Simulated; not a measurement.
# Mo2O4, PBEsol +U: a self-consistent calculation at fixed positions

Program: an electronic-structure code (development build), plane waves with its own PAW datasets. The cell is a known structure type with other elements put in, at an estimated volume. It was generated, and needn't be a real material.

## Input

Lengths are in Å, energies in eV and positions fractional. Keys for the starting density, mixing and convergence are left out.

```yaml
crystal:
  lattice:
    - [4.58649592, 0.0, 0.0]
    - [0.0, 4.58649592, 0.0]
    - [0.0, 0.0, 3.01494078]
  atoms:
    - { symbol: Mo, position: [0.0, 0.0, 0.0], spin: 2.0 }
    - { symbol: Mo, position: [0.5, 0.5, 0.5], spin: 2.0 }
    - { symbol: O, position: [0.304, 0.304, 0.0] }
    - { symbol: O, position: [0.696, 0.696, 0.0] }
    - { symbol: O, position: [0.804, 0.196, 0.5] }
    - { symbol: O, position: [0.196, 0.804, 0.5] }
kpoints:
  mp_grid: { grid: [4, 4, 6], shift: [0.5, 0.5, 0.0] }
magnetization:
  spin_polarized: true
scf:
  occupations: { method: fermi_dirac, width: 0.0104 }
hamiltonian:
  pseudopotentials: { kind: paw }
  xc: pbesol
  hubbard:
    projectors: all-electron-ortho-atomic
    sites: [{ species: Mo, l: d, u_eff: 1.88 }]
basis:
  ecutwfc: 420
```

## Result

- Free energy: -12035.0068 eV per cell, -2005.8345 eV per atom (its zero depends on the PAW datasets)
- Energy extrapolated to zero smearing: -12035.0062 eV per cell
- Valence electrons: 52
- k-points at the start of the run: 12
- Spin: collinear
- Total spin moment of the cell: about 4.0 μB

Electrons near each atom are the smooth valence density's integral over a sphere (radii in Å: Mo 1.40, O 0.95). The spheres may overlap, only waves up to 11 Å⁻¹ are summed, and the values aren't ionic charges. The spin moments are the program's own, from other spheres that don't overlap.

| Atom | Electrons | Spin moment, μB |
|---|---|---|
| Mo 1 | 13.50 | 1.12 |
| Mo 2 | 13.50 | 1.12 |
| O 3 | 5.84 | 0.01 |
| O 4 | 5.84 | 0.01 |
| O 5 | 5.84 | 0.01 |
| O 6 | 5.84 | 0.01 |

Long-wave Fourier components of the smooth valence density, as its integral over the cell times exp(-iG·r), in electrons:

| h k l | d, Å | Re | Im |
|---|---|---|---|
| 1 1 0 | 3.243 | 18.4 | 0.00 |
| 1 -1 0 | 3.243 | 18.4 | 0.00 |
| 0 1 1 | 2.519 | 7.25 | 0.00 |
| 0 1 -1 | 2.519 | 7.25 | 0.00 |
| 1 0 1 | 2.519 | 7.25 | 0.00 |
| 1 0 -1 | 2.519 | 7.25 | 0.00 |
| 0 2 0 | 2.293 | -0.04 | 0.00 |
| 2 0 0 | 2.293 | -0.04 | 0.00 |
| 1 1 1 | 2.208 | -12.2 | 0.00 |
| 1 1 -1 | 2.208 | -12.2 | 0.00 |
| 1 -1 1 | 2.208 | 12.2 | 0.00 |
| 1 -1 -1 | 2.208 | 12.2 | 0.00 |
| 1 2 0 | 2.051 | 7.48 | 0.00 |
| 1 -2 0 | 2.051 | -7.48 | 0.00 |

This state isn't known to be the ground state.
